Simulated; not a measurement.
# Ta2P2Rb2, PBE: a self-consistent calculation at fixed positions

Program: an electronic-structure code (development build), plane waves with its own PAW datasets. The cell is a known structure type with other elements put in, then strained and with its atoms displaced. It was generated, and needn't be a real material.

## Input

Lengths are in Å, energies in eV and positions fractional. Keys for the starting density, mixing and convergence are left out.

```yaml
crystal:
  lattice:
    - [4.284461, -0.007342, 0.013024]
    - [-0.007342, 4.283965, -0.005023]
    - [0.024286, -0.009366, 7.997438]
  atoms:
    - { symbol: Ta, position: [0.970999, 0.973394, 0.989061] }
    - { symbol: Ta, position: [0.48619, 0.544293, 0.997758] }
    - { symbol: P, position: [0.027108, 0.488337, 0.18754] }
    - { symbol: P, position: [0.546063, 0.025141, 0.828972] }
    - { symbol: Rb, position: [0.02761, 0.48769, 0.643117] }
    - { symbol: Rb, position: [0.491431, 0.01019, 0.358188] }
kpoints:
  mp_grid: { grid: [4, 4, 3], shift: [0.0, 0.5, 0.5] }
magnetization:
  spin_polarized: false
scf:
  occupations: { method: gaussian, width: 0.244 }
  lower_state_search: "off"
hamiltonian:
  pseudopotentials: { kind: paw }
  xc: pbe
basis:
  ecutwfc: 420
```

## Result

- Free energy: -27911.0793 eV per cell, -4651.8465 eV per atom (its zero depends on the PAW datasets)
- Energy extrapolated to zero smearing: -27911.0256 eV per cell
- Valence electrons: 54
- k-points at the start of the run: 24
- Spin: not polarised

Electrons near each atom are the smooth valence density's integral over a sphere (radii in Å: Ta 1.40, P 1.39, Rb 1.40). The spheres may overlap, only waves up to 11 Å⁻¹ are summed, and the values aren't ionic charges.

| Atom | Electrons |
|---|---|
| Ta 1 | 11.39 |
| Ta 2 | 11.31 |
| P 3 | 4.66 |
| P 4 | 5.00 |
| Rb 5 | 7.53 |
| Rb 6 | 7.52 |

Long-wave Fourier components of the smooth valence density, as its integral over the cell times exp(-iG·r), in electrons:

| h k l | d, Å | Re | Im |
|---|---|---|---|
| 0 0 1 | 7.997 | 17.4 | 0.79 |
| 1 0 0 | 4.284 | -0.07 | -0.09 |
| 0 1 0 | 4.284 | 0.19 | 2.52 |
| 0 0 2 | 3.999 | 11.0 | 1.89 |
| 1 0 1 | 3.786 | -0.98 | 5.68 |
| 0 1 -1 | 3.780 | 0.29 | 6.87 |
| 0 1 1 | 3.773 | 0.53 | 0.98 |
| 1 0 -1 | 3.767 | 0.46 | -2.15 |
| 1 -1 0 | 3.034 | 0.72 | 3.80 |
| 1 1 0 | 3.024 | 0.61 | 2.53 |
| 1 0 2 | 2.932 | -1.77 | -8.88 |
| 0 1 -2 | 2.926 | 0.57 | -7.79 |
| 0 1 2 | 2.920 | 0.31 | 14.2 |
| 1 0 -2 | 2.914 | 0.82 | 10.3 |

This state isn't known to be the ground state.
